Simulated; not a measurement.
# Gd4Rh4, PBE +U: a self-consistent calculation at fixed positions

Program: an electronic-structure code (development build), plane waves with its own PAW datasets. The cell is strained, with displaced atoms. It was generated, and needn't be a real material.

## Input

Lengths are in Å, energies in eV and positions fractional. Keys for the starting density, mixing and convergence are left out.

```yaml
crystal:
  lattice:
    - [3.421576, 3.449431, -3.421058]
    - [-3.430042, 3.508938, 3.472099]
    - [3.474356, 0.021287, 3.495126]
  atoms:
    - { symbol: Gd, position: [0.01677, 0.012841, 0.022254], spin: 7.0 }
    - { symbol: Gd, position: [0.491471, 0.502412, 0.00368], spin: 7.0 }
    - { symbol: Gd, position: [0.753483, 0.256014, 0.505026], spin: 7.0 }
    - { symbol: Gd, position: [0.257057, 0.78642, 0.471521], spin: 7.0 }
    - { symbol: Rh, position: [0.240454, 0.258518, 0.482935], spin: 1.0 }
    - { symbol: Rh, position: [0.73897, 0.727788, 0.469158], spin: 1.0 }
    - { symbol: Rh, position: [0.516388, 0.001815, 0.959184], spin: 1.0 }
    - { symbol: Rh, position: [0.037149, 0.519145, 0.00384], spin: 1.0 }
kpoints:
  mp_grid: { grid: [3, 3, 4], shift: [0.0, 0.0, 0.5] }
magnetization:
  spin_polarized: true
scf:
  occupations: { method: fermi_dirac }
hamiltonian:
  pseudopotentials: { kind: paw }
  xc: pbe
  hubbard:
    projectors: all-electron-ortho-atomic
    sites: [{ species: Gd, l: f, u_eff: 6.89 }]
basis:
  ecutwfc: 420
```

## Result

- Free energy: -62945.0866 eV per cell, -7868.1358 eV per atom (its zero depends on the PAW datasets)
- Energy extrapolated to zero smearing: -62944.9879 eV per cell
- Valence electrons: 140
- k-points at the start of the run: 18
- Spin: collinear
- Total spin moment of the cell: about 28.5 μB

Electrons near each atom are the smooth valence density's integral over a sphere (radii in Å: Gd 1.40, Rh 1.40). The spheres may overlap, only waves up to 11 Å⁻¹ are summed, and the values aren't ionic charges. The spin moments are the program's own, from other spheres that don't overlap.

| Atom | Electrons | Spin moment, μB |
|---|---|---|
| Gd 1 | 15.83 | 7.05 |
| Gd 2 | 15.85 | 7.03 |
| Gd 3 | 15.81 | 7.05 |
| Gd 4 | 15.84 | 7.06 |
| Rh 5 | 16.26 | -0.13 |
| Rh 6 | 16.22 | -0.13 |
| Rh 7 | 16.24 | -0.13 |
| Rh 8 | 16.22 | -0.13 |

Long-wave Fourier components of the smooth valence density, as its integral over the cell times exp(-iG·r), in electrons:

| h k l | d, Å | Re | Im |
|---|---|---|---|
| 0 1 0 | 5.690 | 0.03 | 0.14 |
| 1 0 0 | 5.625 | -0.86 | -4.29 |
| 0 0 1 | 4.928 | -0.03 | -5.42 |
| 1 -1 0 | 4.859 | 0.24 | 1.32 |
| 0 1 1 | 3.745 | 3.13 | 3.32 |
| 1 0 1 | 3.713 | -1.78 | -8.30 |
| 0 1 -1 | 3.706 | -3.86 | -0.66 |
| 1 0 -1 | 3.700 | 2.38 | 1.07 |
| 1 1 0 | 3.479 | -0.97 | -2.60 |
| 1 -1 -1 | 3.470 | -0.36 | 11.3 |
| 1 -1 1 | 3.450 | -1.70 | -1.86 |
| 1 -2 0 | 2.950 | -7.46 | -0.14 |
| 2 -1 0 | 2.923 | 0.77 | -0.93 |
| 1 1 1 | 2.854 | -0.51 | 6.42 |

This state isn't known to be the ground state.
